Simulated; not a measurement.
# Pb4O10In2, r2SCAN: a self-consistent calculation at fixed positions

Program: an electronic-structure code (development build), plane waves with its own PAW datasets. The cell is a known structure type with other elements put in, at an estimated volume. It was generated, and needn't be a real material.

## Input

Lengths are in Å, energies in eV and positions fractional. Keys for the starting density, mixing and convergence are left out.

```yaml
crystal:
  lattice:
    - [0.0, 5.532097, 0.0]
    - [7.889256, -2.766049, 0.0]
    - [0.0, 0.0, -5.414264]
  atoms:
    - { symbol: Pb, position: [0.38585, 0.33554, 0.75] }
    - { symbol: Pb, position: [0.61415, 0.66446, 0.25] }
    - { symbol: Pb, position: [0.05031, 0.66446, 0.75] }
    - { symbol: Pb, position: [0.94969, 0.33554, 0.25] }
    - { symbol: O, position: [0.579, 0.0, 0.471] }
    - { symbol: O, position: [0.421, 0.0, 0.971] }
    - { symbol: O, position: [0.2638, 0.1916, 0.334] }
    - { symbol: O, position: [0.7362, 0.8084, 0.834] }
    - { symbol: O, position: [0.0722, 0.8084, 0.334] }
    - { symbol: O, position: [0.9278, 0.1916, 0.834] }
    - { symbol: In, position: [0.6862, 0.0, 0.7874] }
    - { symbol: In, position: [0.3138, 0.0, 0.2874] }
    - { symbol: O, position: [0.735, 0.506, 0.525] }
    - { symbol: O, position: [0.265, 0.494, 0.025] }
    - { symbol: O, position: [0.229, 0.494, 0.525] }
    - { symbol: O, position: [0.771, 0.506, 0.025] }
kpoints:
  mp_grid: { grid: [4, 3, 4], shift: [0.0, 0.5, 0.5] }
magnetization:
  spin_polarized: false
scf:
  occupations: { method: gaussian, width: 0.0102 }
  lower_state_search: "off"
hamiltonian:
  pseudopotentials: { kind: paw }
  xc: r2scan
basis:
  ecutwfc: 500
```

## Result

- Free energy: -64572.0818 eV per cell, -4035.7551 eV per atom (its zero depends on the PAW datasets)
- Energy extrapolated to zero smearing: -64572.0815 eV per cell
- Valence electrons: 142
- k-points at the start of the run: 14
- Spin: not polarised

Electrons near each atom are the smooth valence density's integral over a sphere (radii in Å: Pb 1.40, O 0.95, In 1.40). The spheres may overlap, only waves up to 11 Å⁻¹ are summed, and the values aren't ionic charges.

| Atom | Electrons |
|---|---|
| Pb 1 | 11.85 |
| Pb 2 | 11.85 |
| Pb 3 | 11.85 |
| Pb 4 | 11.85 |
| O 5 | 5.92 |
| O 6 | 5.92 |
| O 7 | 5.76 |
| O 8 | 5.76 |
| O 9 | 5.76 |
| O 10 | 5.76 |
| In 11 | 13.90 |
| In 12 | 13.90 |
| O 13 | 5.63 |
| O 14 | 5.63 |
| O 15 | 5.63 |
| O 16 | 5.63 |

Long-wave Fourier components of the smooth valence density, as its integral over the cell times exp(-iG·r), in electrons:

| h k l | d, Å | Re | Im |
|---|---|---|---|
| 0 1 0 | 7.889 | -5.21 | 0.00 |
| 1 0 0 | 5.221 | -4.17 | 0.00 |
| 1 -1 0 | 5.221 | -4.18 | 0.00 |
| 0 2 0 | 3.945 | 15.9 | 0.00 |
| 1 1 0 | 3.812 | -26.7 | 0.00 |
| 1 -2 0 | 3.812 | -26.7 | 0.00 |
| 1 0 1 | 3.758 | -10.1 | 6.25 |
| 1 0 -1 | 3.758 | 10.1 | 6.25 |
| 1 -1 1 | 3.758 | -10.1 | 6.25 |
| 1 -1 -1 | 3.758 | 10.1 | 6.25 |
| 1 1 1 | 3.117 | -39.9 | -2.82 |
| 1 1 -1 | 3.117 | 39.9 | -2.82 |
| 1 -2 1 | 3.117 | -39.9 | -2.82 |
| 1 -2 -1 | 3.117 | 39.9 | -2.82 |

This state isn't known to be the ground state.
